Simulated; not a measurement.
# Ba2Ag2Au2, a composed functional: a self-consistent calculation at fixed positions

Program: an electronic-structure code (development build), plane waves with its own PAW datasets. The cell is a known structure type with other elements put in, at an estimated volume. It was generated, and needn't be a real material.

## Input

Lengths are in Å, energies in eV and positions fractional. Keys for the starting density, mixing and convergence are left out.

```yaml
crystal:
  lattice:
    - [4.65333, 0.0, 0.0]
    - [-2.326665, 4.029905, 0.0]
    - [0.0, 0.0, 8.591568]
  atoms:
    - { symbol: Ba, position: [0.0, 0.0, 0.0] }
    - { symbol: Ba, position: [0.0, 0.0, 0.5] }
    - { symbol: Ag, position: [0.3333, 0.6667, 0.25] }
    - { symbol: Ag, position: [0.6666, 0.3333, 0.75] }
    - { symbol: Au, position: [0.3333, 0.6667, 0.75] }
    - { symbol: Au, position: [0.6666, 0.3333, 0.25] }
kpoints:
  mp_grid: { grid: [3, 3, 1], shift: [0, 0, 0] }
magnetization:
  spin_polarized: false
scf:
  occupations: { method: cold, width: 0.035 }
hamiltonian:
  pseudopotentials: { kind: paw }
  xc:
    exchange: pbe
    correlation: pbe
    exx: [{ coeff: 0.184, omega: 0.588 }, { coeff: 0.107 }]
basis:
  ecutwfc: 420
```

## Result

The hybrid ran on the mesh above. Its free energy and density were then corrected to a 5×5×2 mesh, by adding the change that a PBE run showed between the two meshes.

- Free energy: -53393.6327 eV per cell, -8898.9388 eV per atom (its zero depends on the PAW datasets)
- Valence electrons: 96
- k-points at the start of the run: 4
- Spin: not polarised

Electrons near each atom are the smooth valence density's integral over a sphere (radii in Å: Ba 1.40, Ag 1.40, Au 1.40). The spheres may overlap, only waves up to 11 Å⁻¹ are summed, and the values aren't ionic charges.

| Atom | Electrons |
|---|---|
| Ba 1 | 7.36 |
| Ba 2 | 7.36 |
| Ag 3 | 18.19 |
| Ag 4 | 18.19 |
| Au 5 | 17.92 |
| Au 6 | 17.92 |

Long-wave Fourier components of the smooth valence density, as its integral over the cell times exp(-iG·r), in electrons:

| h k l | d, Å | Re | Im |
|---|---|---|---|
| 0 0 2 | 4.296 | -49.5 | 0.00 |
| 0 1 0 | 4.030 | -18.9 | 0.00 |
| 1 0 0 | 4.030 | -19.0 | -0.01 |
| 1 -1 0 | 4.030 | -19.0 | -0.01 |
| 0 1 1 | 3.648 | 1.19 | 0.00 |
| 0 1 -1 | 3.648 | -1.19 | 0.00 |
| 1 0 1 | 3.648 | -1.15 | 0.00 |
| 1 0 -1 | 3.648 | 1.15 | 0.00 |
| 1 -1 1 | 3.648 | 1.15 | 0.00 |
| 1 -1 -1 | 3.648 | -1.15 | 0.00 |
| 0 1 2 | 2.939 | 30.4 | 0.00 |
| 0 1 -2 | 2.939 | 30.4 | 0.00 |
| 1 0 2 | 2.939 | 30.5 | 0.01 |
| 1 0 -2 | 2.939 | 30.5 | 0.01 |

This state isn't known to be the ground state.
